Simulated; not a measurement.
# Pd2Ga4Yb2, r2SCAN: a self-consistent calculation at fixed positions

Program: an electronic-structure code (development build), plane waves with its own PAW datasets. The cell is a known structure type with other elements put in, then strained and with its atoms displaced. It was generated, and needn't be a real material.

## Input

Lengths are in Å, energies in eV and positions fractional. Keys for the starting density, mixing and convergence are left out.

```yaml
crystal:
  lattice:
    - [4.409414, -0.0723, 0.002486]
    - [2.28756, -4.976351, 0.079733]
    - [-0.003753, 0.103417, -6.397279]
  atoms:
    - { symbol: Pd, position: [0.740593, 0.405757, 0.745771] }
    - { symbol: Pd, position: [0.177048, 0.6143, 0.235745] }
    - { symbol: Ga, position: [0.360586, 0.240516, 0.960707] }
    - { symbol: Ga, position: [0.593046, 0.779589, 0.440893] }
    - { symbol: Ga, position: [0.631425, 0.740767, 0.063641] }
    - { symbol: Ga, position: [0.34915, 0.252369, 0.520219] }
    - { symbol: Yb, position: [0.090195, 0.826783, 0.77591] }
    - { symbol: Yb, position: [0.908335, 0.188029, 0.251504] }
kpoints:
  mp_grid: { grid: [5, 4, 3], shift: [0.5, 0.0, 0.5] }
magnetization:
  spin_polarized: false
scf:
  occupations: { method: fermi_dirac, width: 0.0483 }
  lower_state_search: standard
hamiltonian:
  pseudopotentials: { kind: paw }
  xc: r2scan
basis:
  ecutwfc: 500
```

## Result

- Free energy: -56749.5497 eV per cell, -7093.6937 eV per atom (its zero depends on the PAW datasets)
- Energy extrapolated to zero smearing: -56749.5248 eV per cell
- Valence electrons: 136
- k-points at the start of the run: 31
- Spin: not polarised

Electrons near each atom are the smooth valence density's integral over a sphere (radii in Å: Pd 1.40, Ga 1.40, Yb 1.40). The spheres may overlap, only waves up to 11 Å⁻¹ are summed, and the values aren't ionic charges.

| Atom | Electrons |
|---|---|
| Pd 1 | 17.45 |
| Pd 2 | 17.62 |
| Ga 3 | 12.23 |
| Ga 4 | 12.30 |
| Ga 5 | 12.43 |
| Ga 6 | 12.25 |
| Yb 7 | 22.12 |
| Yb 8 | 22.19 |

Long-wave Fourier components of the smooth valence density, as its integral over the cell times exp(-iG·r), in electrons:

| h k l | d, Å | Re | Im |
|---|---|---|---|
| 0 0 1 | 6.395 | 3.94 | -4.75 |
| 0 1 0 | 4.936 | -4.99 | 0.52 |
| 1 1 0 | 4.075 | 12.9 | -1.59 |
| 1 0 0 | 3.976 | 8.68 | -1.49 |
| 0 1 -1 | 3.970 | 4.62 | 4.19 |
| 0 1 1 | 3.848 | -6.32 | 4.21 |
| 1 1 -1 | 3.458 | 6.28 | -4.52 |
| 1 1 1 | 3.416 | -0.88 | 10.1 |
| 1 0 1 | 3.396 | 6.13 | -4.08 |
| 1 0 -1 | 3.358 | 1.58 | 2.42 |
| 0 0 2 | 3.197 | -26.6 | 4.68 |
| 0 1 -2 | 2.724 | 6.16 | -9.36 |
| 1 2 0 | 2.680 | -1.52 | -0.80 |
| 0 1 2 | 2.645 | 4.34 | 2.67 |

This state isn't known to be the ground state.
